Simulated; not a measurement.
# Y2Na2S4, r2SCAN: a self-consistent calculation at fixed positions

Program: an electronic-structure code (development build), plane waves with its own PAW datasets. The cell is disordered. It was generated, and needn't be a real material.

## Input

Lengths are in Å, energies in eV and positions fractional. Keys for the starting density, mixing and convergence are left out.

```yaml
crystal:
  lattice:
    - [6.000076, 0.042859, 0.776795]
    - [-0.174826, 6.707957, -0.216112]
    - [-0.883786, -0.092444, 5.019183]
  atoms:
    - { symbol: "Y", position: [0.320927, 0.413286, 0.191025] }
    - { symbol: "Y", position: [0.825198, 0.6395, 0.955553] }
    - { symbol: Na, position: [0.831967, 0.25825, 0.360894] }
    - { symbol: Na, position: [0.205965, 0.998244, 0.655847] }
    - { symbol: S, position: [0.112705, 0.98212, 0.150134] }
    - { symbol: S, position: [0.514845, 0.301228, 0.705612] }
    - { symbol: S, position: [0.365964, 0.625054, 0.704327] }
    - { symbol: S, position: [0.785526, 0.070191, 0.85057] }
kpoints:
  mp_grid: { grid: [3, 3, 4], shift: [0.0, 0.5, 0.5] }
magnetization:
  spin_polarized: false
scf:
  occupations: { method: fermi_dirac }
  lower_state_search: "off"
hamiltonian:
  pseudopotentials: { kind: paw }
  xc: r2scan
basis:
  ecutwfc: 500
```

## Result

- Free energy: -14326.1234 eV per cell, -1790.7654 eV per atom (its zero depends on the PAW datasets)
- Energy extrapolated to zero smearing: -14326.0626 eV per cell
- Valence electrons: 64
- k-points at the start of the run: 18
- Spin: not polarised

Electrons near each atom are the smooth valence density's integral over a sphere (radii in Å: Y 1.40, Na 1.40, S 1.32). The spheres may overlap, only waves up to 11 Å⁻¹ are summed, and the values aren't ionic charges.

| Atom | Electrons |
|---|---|
| Y 1 | 8.72 |
| Y 2 | 8.62 |
| Na 3 | 8.39 |
| Na 4 | 8.43 |
| S 5 | 5.31 |
| S 6 | 5.41 |
| S 7 | 5.33 |
| S 8 | 5.26 |

Long-wave Fourier components of the smooth valence density, as the integral over the cell of the density times exp(-iG·r), in electrons:

| h k l | d, Å | Re | Im |
|---|---|---|---|
| 0 1 0 | 6.705 | -0.98 | -8.72 |
| 1 0 0 | 6.042 | 3.07 | -2.56 |
| 0 0 1 | 5.086 | 3.99 | 3.90 |
| 1 -1 0 | 4.545 | 6.93 | -5.56 |
| 1 1 0 | 4.434 | 12.8 | -0.79 |
| 0 1 -1 | 4.146 | 3.28 | 1.23 |
| 1 0 -1 | 3.984 | 1.55 | 10.3 |
| 0 1 1 | 3.965 | -12.6 | 14.5 |
| 1 0 1 | 3.805 | 3.29 | -0.66 |
| 1 1 -1 | 3.455 | -11.2 | 6.67 |
| 1 -1 -1 | 3.396 | -0.17 | -2.57 |
| 1 -1 1 | 3.383 | 15.4 | -1.12 |
| 0 2 0 | 3.352 | 4.50 | -2.46 |
| 1 1 1 | 3.240 | -6.85 | 6.14 |

This state isn't known to be the ground state.
